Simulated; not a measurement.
# Li4K4Se4, a composed functional: a self-consistent calculation at fixed positions

Program: an electronic-structure code (development build), plane waves with its own PAW datasets. The cell is a slab in vacuum. It was generated, and needn't be a real material.

## Input

Lengths are in Å, energies in eV and positions fractional. Keys for the starting density, mixing and convergence are left out.

```yaml
crystal:
  lattice:
    - [4.449973, 0.0, 0.0]
    - [0.027681, 4.45171, 0.0]
    - [0.0, 0.0, 30.01054356]
  atoms:
    - { symbol: Li, position: [0.716696, 0.243536, 0.4681427] }
    - { symbol: Li, position: [0.822191, 0.241892, 0.71676621] }
    - { symbol: Li, position: [0.254964, 0.75158, 0.47428057] }
    - { symbol: Li, position: [0.237491, 0.748482, 0.70932974] }
    - { symbol: K, position: [0.226851, 0.209179, 0.38983835] }
    - { symbol: K, position: [0.211061, 0.280942, 0.63251644] }
    - { symbol: K, position: [0.669857, 0.790704, 0.3239263] }
    - { symbol: K, position: [0.734725, 0.771687, 0.55496622] }
    - { symbol: Se, position: [0.253453, 0.25152, 0.28323379] }
    - { symbol: Se, position: [0.238282, 0.301422, 0.52183222] }
    - { symbol: Se, position: [0.67821, 0.742905, 0.42757145] }
    - { symbol: Se, position: [0.70688, 0.796464, 0.65718994] }
kpoints:
  mp_grid: { grid: [4, 4, 1], shift: [0.5, 0.5, 0.0] }
magnetization:
  spin_polarized: false
scf:
  occupations: { method: fermi_dirac }
  lower_state_search: "off"
hamiltonian:
  pseudopotentials: { kind: paw }
  xc: { exchange: pbe, correlation: pbe }
efield:
  axis: 3
  dipole_correction: true
  amplitude: -0.087
basis:
  ecutwfc: 420
```

## Result

- Free energy: -28855.7439 eV per cell, -2404.6453 eV per atom (its zero depends on the PAW datasets)
- Energy extrapolated to zero smearing: -28855.6066 eV per cell
- Valence electrons: 112
- k-points at the start of the run: 8
- Spin: not polarised

Electrons near each atom are the smooth valence density's integral over a sphere (radii in Å: Li 1.40, K 1.40, Se 1.40). The spheres may overlap, only waves up to 11 Å⁻¹ are summed, and the values aren't ionic charges.

| Atom | Electrons |
|---|---|
| Li 1 | 2.76 |
| Li 2 | 2.41 |
| Li 3 | 2.86 |
| Li 4 | 2.50 |
| K 5 | 7.88 |
| K 6 | 7.90 |
| K 7 | 7.88 |
| K 8 | 7.89 |
| Se 9 | 14.75 |
| Se 10 | 15.05 |
| Se 11 | 15.12 |
| Se 12 | 15.03 |

Long-wave Fourier components of the smooth valence density, as the integral over the cell of the density times exp(-iG·r), in electrons:

| h k l | d, Å | Re | Im |
|---|---|---|---|
| 0 0 1 | 30.011 | -74.6 | -6.46 |
| 0 0 2 | 15.005 | 6.83 | 0.81 |
| 0 0 3 | 10.004 | 20.2 | 5.59 |
| 0 0 4 | 7.503 | 0.06 | 3.21 |
| 0 0 5 | 6.002 | -18.5 | -16.8 |
| 0 0 6 | 5.002 | 8.40 | 9.97 |
| 0 1 0 | 4.452 | 2.02 | 0.26 |
| 1 0 0 | 4.450 | -9.45 | -2.63 |
| 0 1 1 | 4.404 | -11.4 | -3.68 |
| 0 1 -1 | 4.404 | 12.4 | -3.49 |
| 1 0 1 | 4.402 | -6.00 | 3.24 |
| 1 0 -1 | 4.402 | 19.6 | -5.54 |
| 0 0 7 | 4.287 | 8.40 | 18.2 |
| 0 1 2 | 4.268 | -3.30 | 4.56 |

This state isn't known to be the ground state.
